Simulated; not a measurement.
# KCd4P3, a composed functional: a self-consistent calculation at fixed positions

Program: an electronic-structure code (development build), plane waves with its own PAW datasets. The cell is disordered. It was generated, and needn't be a real material.

## Input

Lengths are in Å, energies in eV and positions fractional. Keys for the starting density, mixing and convergence are left out.

```yaml
crystal:
  lattice:
    - [5.169045, -0.602196, 0.180123]
    - [0.299338, 6.966437, 0.973603]
    - [-0.959673, -0.596595, 5.78292]
  atoms:
    - { symbol: K, position: [0.320174, 0.383014, 0.226567] }
    - { symbol: Cd, position: [0.505746, 0.573518, 0.740369] }
    - { symbol: Cd, position: [0.560306, 0.999513, 0.657044] }
    - { symbol: Cd, position: [0.395034, 0.892247, 0.130153] }
    - { symbol: Cd, position: [0.971935, 0.339471, 0.692757] }
    - { symbol: P, position: [0.813945, 0.134465, 0.287667] }
    - { symbol: P, position: [0.827973, 0.670285, 0.224266] }
    - { symbol: P, position: [0.998107, 0.751052, 0.812895] }
kpoints:
  mp_grid: { grid: [4, 3, 3], shift: [0.0, 0.5, 0.0] }
magnetization:
  spin_polarized: false
scf:
  occupations: { method: gaussian, width: 0.0525 }
  lower_state_search: "off"
hamiltonian:
  pseudopotentials: { kind: paw }
  xc: { exchange: rpbe, correlation: lyp }
basis:
  ecutwfc: 420
```

## Result

- Free energy: -36858.8831 eV per cell, -4607.3604 eV per atom (its zero depends on the PAW datasets)
- Energy extrapolated to zero smearing: -36858.8807 eV per cell
- Valence electrons: 104
- k-points at the start of the run: 19
- Spin: not polarised

Electrons near each atom are the smooth valence density's integral over a sphere (radii in Å: K 1.40, Cd 1.40, P 1.39). The spheres may overlap, only waves up to 11 Å⁻¹ are summed, and the values aren't ionic charges.

| Atom | Electrons |
|---|---|
| K 1 | 7.90 |
| Cd 2 | 18.70 |
| Cd 3 | 18.64 |
| Cd 4 | 18.65 |
| Cd 5 | 18.63 |
| P 6 | 4.14 |
| P 7 | 4.07 |
| P 8 | 4.15 |

Long-wave Fourier components of the smooth valence density, as its integral over the cell times exp(-iG·r), in electrons:

| h k l | d, Å | Re | Im |
|---|---|---|---|
| 0 1 0 | 7.023 | 1.44 | 3.66 |
| 0 0 1 | 5.851 | -2.69 | 24.8 |
| 1 0 0 | 5.161 | -26.1 | -0.36 |
| 0 1 1 | 4.543 | 8.46 | -1.13 |
| 0 1 -1 | 4.450 | -4.02 | 27.2 |
| 1 -1 0 | 4.293 | -20.9 | 24.6 |
| 1 0 -1 | 4.111 | 11.3 | -10.4 |
| 1 1 0 | 4.036 | -12.3 | -21.9 |
| 1 0 1 | 3.668 | -19.4 | -12.8 |
| 1 -1 -1 | 3.655 | 17.9 | -6.65 |
| 0 2 0 | 3.511 | 17.2 | 17.4 |
| 1 1 -1 | 3.450 | -3.48 | -6.57 |
| 1 -1 1 | 3.296 | -14.6 | -9.88 |
| 1 1 1 | 3.208 | 13.5 | -5.44 |

This state isn't known to be the ground state.
